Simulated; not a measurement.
# Pr2Sb4Ag2, a composed functional: a self-consistent calculation at fixed positions

Program: an electronic-structure code (development build), plane waves with its own PAW datasets. The cell is a known structure type with other elements put in, at an estimated volume. It was generated, and needn't be a real material.

## Input

Lengths are in Å, energies in eV and positions fractional. Keys for the starting density, mixing and convergence are left out.

```yaml
crystal:
  lattice:
    - [4.31833609, 0.0, 0.0]
    - [0.0, 4.31833609, 0.0]
    - [0.0, 0.0, 10.58375014]
  atoms:
    - { symbol: Pr, position: [0.25, 0.25, 0.2651] }
    - { symbol: Pr, position: [0.75, 0.75, 0.7349] }
    - { symbol: Sb, position: [0.25, 0.25, 0.8148] }
    - { symbol: Sb, position: [0.75, 0.75, 0.1852] }
    - { symbol: Ag, position: [0.75, 0.25, 0.0] }
    - { symbol: Ag, position: [0.25, 0.75, 0.0] }
    - { symbol: Sb, position: [0.75, 0.25, 0.5] }
    - { symbol: Sb, position: [0.25, 0.75, 0.5] }
kpoints:
  mp_grid: { grid: [4, 4, 2], shift: [0.5, 0.5, 0.5] }
magnetization:
  spin_polarized: false
scf:
  occupations: { method: fermi_dirac }
  lower_state_search: "off"
hamiltonian:
  pseudopotentials: { kind: paw }
  xc:
    exchange: { pbe: { weight: 1.0, kappa: 1.041, mu: 0.197 } }
    correlation: { pbe: { weight: 1.0, beta: 0.0496 } }
basis:
  ecutwfc: 420
```

## Result

- Free energy: -54921.0664 eV per cell, -6865.1333 eV per atom (its zero depends on the PAW datasets)
- Energy extrapolated to zero smearing: -54920.6296 eV per cell
- Valence electrons: 124
- k-points at the start of the run: 3
- Spin: not polarised

Electrons near each atom are the smooth valence density's integral over a sphere (radii in Å: Pr 1.40, Sb 1.40, Ag 1.40). The spheres may overlap, only waves up to 11 Å⁻¹ are summed, and the values aren't ionic charges.

| Atom | Electrons |
|---|---|
| Pr 1 | 10.46 |
| Pr 2 | 10.46 |
| Sb 3 | 13.23 |
| Sb 4 | 13.23 |
| Ag 5 | 18.07 |
| Ag 6 | 18.07 |
| Sb 7 | 13.15 |
| Sb 8 | 13.15 |

Long-wave Fourier components of the smooth valence density, as its integral over the cell times exp(-iG·r), in electrons:

| h k l | d, Å | Re | Im |
|---|---|---|---|
| 0 0 1 | 10.584 | 17.1 | 0.00 |
| 0 0 2 | 5.292 | 21.8 | 0.00 |
| 0 1 1 | 3.998 | 4.52 | 0.00 |
| 0 1 -1 | 3.998 | -4.52 | 0.00 |
| 1 0 1 | 3.998 | 4.52 | 0.00 |
| 1 0 -1 | 3.998 | -4.52 | 0.00 |
| 0 0 3 | 3.528 | -6.98 | 0.00 |
| 0 1 2 | 3.346 | 16.6 | 0.00 |
| 0 1 -2 | 3.346 | -16.6 | 0.00 |
| 1 0 2 | 3.346 | 16.6 | 0.00 |
| 1 0 -2 | 3.346 | -16.6 | 0.00 |
| 1 1 0 | 3.054 | 14.3 | 0.00 |
| 1 -1 0 | 3.054 | -14.3 | 0.00 |
| 1 1 1 | 2.934 | 1.54 | 0.00 |

This state isn't known to be the ground state.
